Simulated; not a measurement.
# Ba2V2Sb2F2, PBE with spin-orbit coupling: a self-consistent calculation at fixed positions

Program: an electronic-structure code (development build), plane waves with its own PAW datasets. The cell is a known structure type with other elements put in, at an estimated volume. It was generated, and needn't be a real material.

## Input

Lengths are in Å, energies in eV and positions fractional. Keys for the starting density, mixing and convergence are left out.

```yaml
crystal:
  lattice:
    - [4.396862, 0.0, 0.0]
    - [0.0, 4.396862, 0.0]
    - [0.0, 0.0, 9.352166]
  atoms:
    - { symbol: Ba, position: [0.25, 0.25, 0.35865] }
    - { symbol: Ba, position: [0.75, 0.75, 0.64135] }
    - { symbol: V, position: [0.25, 0.75, 0.0], spin: 2, spin_axis: [0.0, 0.0, 1.0] }
    - { symbol: V, position: [0.75, 0.25, 0.0], spin: -2, spin_axis: [0.0, 0.0, 1.0] }
    - { symbol: Sb, position: [0.25, 0.25, 0.81486] }
    - { symbol: Sb, position: [0.75, 0.75, 0.18514] }
    - { symbol: F, position: [0.25, 0.75, 0.5] }
    - { symbol: F, position: [0.75, 0.25, 0.5] }
kpoints:
  mp_grid: { grid: [4, 4, 2], shift: [0.0, 0.0, 0.5] }
magnetization:
  noncollinear: true
  spin_orbit: true
scf:
  occupations: { method: fermi_dirac }
hamiltonian:
  pseudopotentials: { kind: paw_fr }
  xc: pbe
basis:
  ecutwfc: 420
```

## Result

- Free energy: -32331.4591 eV per cell, -4041.4324 eV per atom (its zero depends on the PAW datasets)
- Energy extrapolated to zero smearing: -32331.3781 eV per cell
- Valence electrons: 90
- k-points at the start of the run: 7
- Spin: spinor wavefunctions
- Total spin moment of the cell: about (0.0, 0.0, 0.0) μB

Electrons near each atom are the smooth valence density's integral over a sphere (radii in Å: Ba 1.40, V 1.40, Sb 1.40, F 0.96). The spheres may overlap, only waves up to 11 Å⁻¹ are summed, and the values aren't ionic charges. The spin moments are the program's own, under a smooth weight round each atom that overlaps its neighbours', so an atom can show some of a neighbour's spin and they needn't add up to the total.

| Atom | Electrons | Spin moment (x, y, z), μB |
|---|---|---|
| Ba 1 | 7.42 | 0.00, 0.00, 0.00 |
| Ba 2 | 7.42 | 0.00, 0.00, 0.00 |
| V 3 | 11.89 | 0.00, 0.00, 1.63 |
| V 4 | 11.89 | 0.00, 0.00, -1.63 |
| Sb 5 | 13.31 | 0.00, 0.00, 0.00 |
| Sb 6 | 13.31 | 0.00, 0.00, 0.00 |
| F 7 | 6.73 | 0.00, 0.00, -0.01 |
| F 8 | 6.73 | 0.00, 0.00, 0.01 |

Long-wave Fourier components of the smooth valence density, as its integral over the cell times exp(-iG·r), in electrons:

| h k l | d, Å | Re | Im |
|---|---|---|---|
| 0 0 1 | 9.352 | 11.1 | 0.00 |
| 0 0 2 | 4.676 | 15.2 | 0.00 |
| 0 1 1 | 3.979 | 11.9 | 0.00 |
| 0 1 -1 | 3.979 | -11.9 | 0.00 |
| 1 0 1 | 3.979 | 11.9 | 0.00 |
| 1 0 -1 | 3.979 | -11.9 | 0.00 |
| 0 1 2 | 3.203 | 21.2 | 0.00 |
| 0 1 -2 | 3.203 | -21.2 | 0.00 |
| 1 0 2 | 3.203 | 21.2 | 0.00 |
| 1 0 -2 | 3.203 | -21.2 | 0.00 |
| 0 0 3 | 3.117 | -4.94 | 0.00 |
| 1 1 0 | 3.109 | 2.55 | 0.00 |
| 1 -1 0 | 3.109 | -2.55 | 0.00 |
| 1 1 1 | 2.950 | 2.73 | 0.00 |

This state isn't known to be the ground state.
